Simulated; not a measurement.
# Zn3Sb, PBE0: a self-consistent calculation at fixed positions

Program: an electronic-structure code (development build), plane waves with its own PAW datasets. The system is an isolated atom, molecule or cluster in a periodic box.

## Input

Lengths are in Å, energies in eV and positions fractional. Keys for the starting density, mixing and convergence are left out.

```yaml
crystal:
  lattice:
    - [13.291582, 0.0, 0.0]
    - [0.0, 13.422844, 0.0]
    - [0.0, 0.0, 12.182199]
  atoms:
    - { symbol: Zn, position: [0.373873699, 0.350180476, 0.379431804], spin: 0.25 }
    - { symbol: Zn, position: [0.626126301, 0.372858898, 0.620568196], spin: 0.25 }
    - { symbol: Sb, position: [0.53398277, 0.456084642, 0.448067387], spin: 0.25 }
    - { symbol: Zn, position: [0.485732707, 0.649819524, 0.487975389], spin: 0.25 }
kpoints:
  mp_grid: { grid: [1, 1, 1], shift: [0, 0, 0] }
magnetization:
  spin_polarized: true
scf:
  occupations: { method: fermi_dirac, width: 0.0484 }
hamiltonian:
  pseudopotentials: { kind: paw }
  xc: pbe0
basis:
  ecutwfc: 420
```

## Result

- Free energy: -16439.8124 eV per cell, -4109.9531 eV per atom (its zero depends on the PAW datasets)
- Energy extrapolated to zero smearing: -16439.8124 eV per cell
- Valence electrons: 51
- k-points at the start of the run: 1
- Spin: collinear
- Total spin moment of the cell: about 1.0 μB

Electrons near each atom are the smooth valence density's integral over a sphere (radii in Å: Zn 1.40, Sb 1.40). The spheres may overlap, only waves up to 11 Å⁻¹ are summed, and the values aren't ionic charges. The spin moments are the program's own, from other spheres that don't overlap.

| Atom | Electrons | Spin moment, μB |
|---|---|---|
| Zn 1 | 10.85 | -0.14 |
| Zn 2 | 10.87 | 0.16 |
| Sb 3 | 13.05 | 0.15 |
| Zn 4 | 10.86 | 0.17 |

Long-wave Fourier components of the smooth valence density, as its integral over the cell times exp(-iG·r), in electrons:

| h k l | d, Å | Re | Im |
|---|---|---|---|
| 0 1 0 | 13.423 | -36.0 | -12.3 |
| 1 0 0 | 13.292 | -42.3 | 2.10 |
| 0 0 1 | 12.182 | -42.2 | -5.53 |
| 1 1 0 | 9.445 | 31.2 | 3.57 |
| 1 -1 0 | 9.445 | 29.4 | -9.99 |
| 0 1 1 | 9.021 | 28.9 | 11.0 |
| 0 1 -1 | 9.021 | 31.3 | 3.03 |
| 1 0 1 | 8.981 | 25.7 | 3.44 |
| 1 0 -1 | 8.981 | 46.0 | -7.06 |
| 1 1 1 | 7.464 | -19.9 | 3.52 |
| 1 1 -1 | 7.464 | -34.0 | -4.44 |
| 1 -1 1 | 7.464 | -19.8 | -6.20 |
| 1 -1 -1 | 7.464 | -30.0 | 17.8 |
| 0 2 0 | 6.711 | 4.38 | 18.0 |

This state isn't known to be the ground state.
